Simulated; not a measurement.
# GaC2N, a composed functional: a self-consistent calculation at fixed positions

Program: an electronic-structure code (development build), plane waves with its own PAW datasets. The cell is a known structure type with other elements put in, at an estimated volume. It was generated, and needn't be a real material.

## Input

Lengths are in Å, energies in eV and positions fractional. Keys for the starting density, mixing and convergence are left out.

```yaml
crystal:
  lattice:
    - [2.802175, 0.0, 0.0]
    - [0.0, 2.773798, 0.0]
    - [0.0, 0.0, 3.97614]
  atoms:
    - { symbol: Ga, position: [0.5, 0.0, 0.124] }
    - { symbol: C, position: [0.0, 0.0, 0.866] }
    - { symbol: C, position: [0.0, 0.5, 0.631] }
    - { symbol: "N", position: [0.5, 0.5, 0.38] }
kpoints:
  mp_grid: { grid: [6, 6, 5], shift: [0.5, 0.5, 0.0] }
magnetization:
  spin_polarized: false
scf:
  occupations: { method: fermi_dirac, width: 0.0382 }
  lower_state_search: "off"
hamiltonian:
  pseudopotentials: { kind: paw }
  xc: { exchange: r2scan, correlation: pbe }
basis:
  ecutwfc: 500
```

## Result

- Free energy: -4673.2615 eV per cell, -1168.3154 eV per atom (its zero depends on the PAW datasets)
- Energy extrapolated to zero smearing: -4673.2615 eV per cell
- Valence electrons: 26
- k-points at the start of the run: 27
- Spin: not polarised

Electrons near each atom are the smooth valence density's integral over a sphere (radii in Å: Ga 1.40, C 1.06, N 1.02). The spheres may overlap, only waves up to 11 Å⁻¹ are summed, and the values aren't ionic charges.

| Atom | Electrons |
|---|---|
| Ga 1 | 14.84 |
| C 2 | 4.51 |
| C 3 | 3.88 |
| N 4 | 5.34 |

Long-wave Fourier components of the smooth valence density, as its integral over the cell times exp(-iG·r), in electrons:

| h k l | d, Å | Re | Im |
|---|---|---|---|
| 0 0 1 | 3.976 | 4.65 | -5.69 |
| 1 0 0 | 2.802 | -7.80 | 0.00 |
| 0 1 0 | 2.774 | 5.99 | 0.00 |
| 1 0 1 | 2.291 | -3.42 | 9.62 |
| 1 0 -1 | 2.291 | -3.42 | -9.62 |
| 0 1 1 | 2.275 | 9.53 | -3.42 |
| 0 1 -1 | 2.275 | 9.53 | 3.42 |
| 0 0 2 | 1.988 | -0.04 | -4.66 |
| 1 1 0 | 1.971 | -4.68 | 0.00 |
| 1 -1 0 | 1.971 | -4.68 | 0.00 |
| 1 1 1 | 1.766 | -4.47 | 3.26 |
| 1 1 -1 | 1.766 | -4.47 | -3.26 |
| 1 -1 1 | 1.766 | -4.47 | 3.26 |
| 1 -1 -1 | 1.766 | -4.47 | -3.26 |

This state isn't known to be the ground state.
